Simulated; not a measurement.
# Te2CrNa, r2SCAN with spin-orbit coupling: a self-consistent calculation at fixed positions

Program: an electronic-structure code (development build), plane waves with its own PAW datasets. The cell is a known structure type with other elements put in, then strained and with its atoms displaced. It was generated, and needn't be a real material.

## Input

Lengths are in Å, energies in eV and positions fractional. Keys for the starting density, mixing and convergence are left out.

```yaml
crystal:
  lattice:
    - [0.044783, 3.706994, 0.0281]
    - [3.17764, -1.81471, -0.034001]
    - [-0.997956, 1.78594, -7.354369]
  atoms:
    - { symbol: Te, position: [0.801704, 0.739423, 0.221344] }
    - { symbol: Te, position: [0.220548, 0.25508, 0.803955] }
    - { symbol: Cr, position: [0.479363, 0.117822, 0.98795], spin: 3, spin_axis: [0.01208, 0.9999, 0.00758] }
    - { symbol: Na, position: [0.86607, 0.412464, 0.467747] }
kpoints:
  mp_grid: { grid: [6, 6, 3], shift: [0.5, 0.5, 0.5] }
magnetization:
  noncollinear: true
  spin_orbit: true
scf:
  occupations: { method: fermi_dirac }
hamiltonian:
  pseudopotentials: { kind: paw_fr }
  xc: r2scan
basis:
  ecutwfc: 500
```

## Result

- Free energy: -18836.7619 eV per cell, -4709.1905 eV per atom (its zero depends on the PAW datasets)
- Energy extrapolated to zero smearing: -18836.7442 eV per cell
- Valence electrons: 55
- k-points at the start of the run: 108
- Spin: spinor wavefunctions
- Total spin moment of the cell: about (0.0, 3.0, 0.0) μB

Electrons near each atom are the smooth valence density's integral over a sphere (radii in Å: Te 1.40, Cr 1.40, Na 1.40). The spheres may overlap, only waves up to 11 Å⁻¹ are summed, and the values aren't ionic charges. The spin moments are the program's own, under a smooth weight round each atom that overlaps its neighbours', so an atom can show some of a neighbour's spin and they needn't add up to the total.

| Atom | Electrons | Spin moment (x, y, z), μB |
|---|---|---|
| Te 1 | 14.39 | 0.00, -0.03, 0.00 |
| Te 2 | 14.55 | 0.00, 0.00, 0.00 |
| Cr 3 | 13.79 | 0.03, 2.73, 0.02 |
| Na 4 | 8.49 | 0.00, 0.01, 0.00 |

Long-wave Fourier components of the smooth valence density, as the integral over the cell of the density times exp(-iG·r), in electrons:

| h k l | d, Å | Re | Im |
|---|---|---|---|
| 0 0 1 | 7.374 | 12.1 | -1.33 |
| 0 0 2 | 3.687 | -2.01 | 7.50 |
| 1 0 0 | 3.210 | -0.19 | 3.48 |
| 0 1 0 | 3.172 | 0.43 | -10.2 |
| 1 -1 1 | 3.133 | -0.54 | -4.52 |
| 1 0 1 | 3.105 | 6.46 | -10.8 |
| 1 -1 0 | 3.066 | 5.75 | -10.9 |
| 0 1 -1 | 3.063 | -5.94 | -6.54 |
| 1 0 -1 | 2.805 | -29.6 | -4.48 |
| 0 1 1 | 2.785 | 28.5 | -2.19 |
| 1 -1 2 | 2.730 | -25.7 | -7.57 |
| 1 0 2 | 2.606 | -2.04 | 2.54 |
| 1 -1 -1 | 2.603 | 9.04 | -5.68 |
| 0 1 -2 | 2.577 | -8.10 | -8.84 |

This state isn't known to be the ground state.
